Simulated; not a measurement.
# P2Ni2Lu, PBE: a self-consistent calculation at fixed positions

Program: an electronic-structure code (development build), plane waves with its own PAW datasets. The cell is a known structure type with other elements put in, at an estimated volume. It was generated, and needn't be a real material.

## Input

Lengths are in Å, energies in eV and positions fractional. Keys for the starting density, mixing and convergence are left out.

```yaml
crystal:
  lattice:
    - [0.0, 3.852825, 0.0]
    - [3.852825, 0.0, 0.0]
    - [1.926412, 1.926412, -4.989683]
  atoms:
    - { symbol: P, position: [0.3643, 0.3643, 0.2714] }
    - { symbol: P, position: [0.6357, 0.6357, 0.7286] }
    - { symbol: Ni, position: [0.75, 0.25, 0.5] }
    - { symbol: Ni, position: [0.25, 0.75, 0.5] }
    - { symbol: Lu, position: [0.0, 0.0, 0.0] }
kpoints:
  mp_grid: { grid: [5, 5, 4], shift: [0.5, 0.5, 0.0] }
magnetization:
  spin_polarized: false
scf:
  occupations: { method: fermi_dirac }
  lower_state_search: "off"
hamiltonian:
  pseudopotentials: { kind: paw }
  xc: pbe
basis:
  ecutwfc: 420
```

## Result

- Free energy: -27927.7059 eV per cell, -5585.5412 eV per atom (its zero depends on the PAW datasets)
- Energy extrapolated to zero smearing: -27927.6688 eV per cell
- Valence electrons: 71
- k-points at the start of the run: 33
- Spin: not polarised

Electrons near each atom are the smooth valence density's integral over a sphere (radii in Å: P 1.39, Ni 1.38, Lu 1.40). The spheres may overlap, only waves up to 11 Å⁻¹ are summed, and the values aren't ionic charges.

| Atom | Electrons |
|---|---|
| P 1 | 4.94 |
| P 2 | 4.94 |
| Ni 3 | 18.22 |
| Ni 4 | 18.22 |
| Lu 5 | 22.81 |

Long-wave Fourier components of the smooth valence density, as its integral over the cell times exp(-iG·r), in electrons:

| h k l | d, Å | Re | Im |
|---|---|---|---|
| 0 0 1 | 4.990 | -11.9 | 0.00 |
| 0 1 0 | 3.594 | 15.6 | 0.00 |
| 0 1 1 | 3.594 | 15.6 | 0.00 |
| 1 0 0 | 3.594 | 15.6 | 0.00 |
| 1 0 1 | 3.594 | 15.6 | 0.00 |
| 1 1 1 | 2.724 | -7.07 | 0.00 |
| 1 -1 0 | 2.724 | -7.07 | 0.00 |
| 0 1 -1 | 2.518 | 17.1 | 0.00 |
| 1 0 -1 | 2.518 | 17.1 | 0.00 |
| 0 1 2 | 2.518 | 17.1 | 0.00 |
| 1 0 2 | 2.518 | 17.1 | 0.00 |
| 0 0 2 | 2.495 | 37.7 | 0.00 |
| 1 1 0 | 2.391 | 38.4 | 0.00 |
| 1 1 2 | 2.391 | 38.4 | 0.00 |

This state isn't known to be the ground state.
